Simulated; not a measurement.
# Sn2Mn2Co4, r2SCAN: a self-consistent calculation at fixed positions

Program: an electronic-structure code (development build), plane waves with its own PAW datasets. The cell is disordered. It was generated, and needn't be a real material.

## Input

Lengths are in Å, energies in eV and positions fractional. Keys for the starting density, mixing and convergence are left out.

```yaml
crystal:
  lattice:
    - [3.990542, 0.194723, 0.197991]
    - [0.882523, 5.321497, 0.735903]
    - [0.795058, -0.229551, 5.612414]
  atoms:
    - { symbol: Sn, position: [0.677392, 0.88648, 0.387669] }
    - { symbol: Sn, position: [0.197761, 0.746224, 0.069906] }
    - { symbol: Mn, position: [0.514974, 0.45566, 0.486601] }
    - { symbol: Mn, position: [0.014712, 0.275302, 0.702966] }
    - { symbol: Co, position: [0.231636, 0.228248, 0.251556] }
    - { symbol: Co, position: [0.121336, 0.829017, 0.645476] }
    - { symbol: Co, position: [0.77312, 0.480896, 0.067111] }
    - { symbol: Co, position: [0.651412, 0.998975, 0.951577] }
kpoints:
  mp_grid: { grid: [5, 4, 3], shift: [0.0, 0.5, 0.5] }
magnetization:
  spin_polarized: false
scf:
  occupations: { method: fermi_dirac }
  lower_state_search: "off"
hamiltonian:
  pseudopotentials: { kind: paw }
  xc: r2scan
basis:
  ecutwfc: 500
```

## Result

- Free energy: -40402.1957 eV per cell, -5050.2745 eV per atom (its zero depends on the PAW datasets)
- Energy extrapolated to zero smearing: -40401.9628 eV per cell
- Valence electrons: 126
- k-points at the start of the run: 30
- Spin: not polarised

Electrons near each atom are the smooth valence density's integral over a sphere (radii in Å: Sn 1.40, Mn 1.40, Co 1.39). The spheres may overlap, only waves up to 11 Å⁻¹ are summed, and the values aren't ionic charges.

| Atom | Electrons |
|---|---|
| Sn 1 | 12.72 |
| Sn 2 | 12.74 |
| Mn 3 | 14.63 |
| Mn 4 | 14.50 |
| Co 5 | 16.75 |
| Co 6 | 16.96 |
| Co 7 | 16.89 |
| Co 8 | 16.93 |

Long-wave Fourier components of the smooth valence density, as the integral over the cell of the density times exp(-iG·r), in electrons:

| h k l | d, Å | Re | Im |
|---|---|---|---|
| 0 0 1 | 5.556 | 3.77 | -5.75 |
| 0 1 0 | 5.299 | 3.11 | -1.12 |
| 0 1 1 | 3.997 | -2.57 | 9.69 |
| 1 0 0 | 3.851 | 4.45 | 1.27 |
| 0 1 -1 | 3.690 | 7.91 | -6.01 |
| 1 1 0 | 3.460 | -0.03 | -3.88 |
| 1 0 1 | 3.445 | 0.80 | 29.8 |
| 1 1 1 | 3.245 | -12.8 | 15.7 |
| 1 0 -1 | 2.944 | 2.51 | -1.28 |
| 1 -1 0 | 2.857 | 2.06 | -2.35 |
| 0 0 2 | 2.778 | 10.5 | -15.8 |
| 1 1 -1 | 2.702 | -9.53 | -19.7 |
| 0 2 0 | 2.649 | -1.68 | 24.6 |
| 1 -1 1 | 2.628 | -28.3 | -15.3 |

This state isn't known to be the ground state. Spin polarisation was switched off, and a magnetic state may lie much lower.
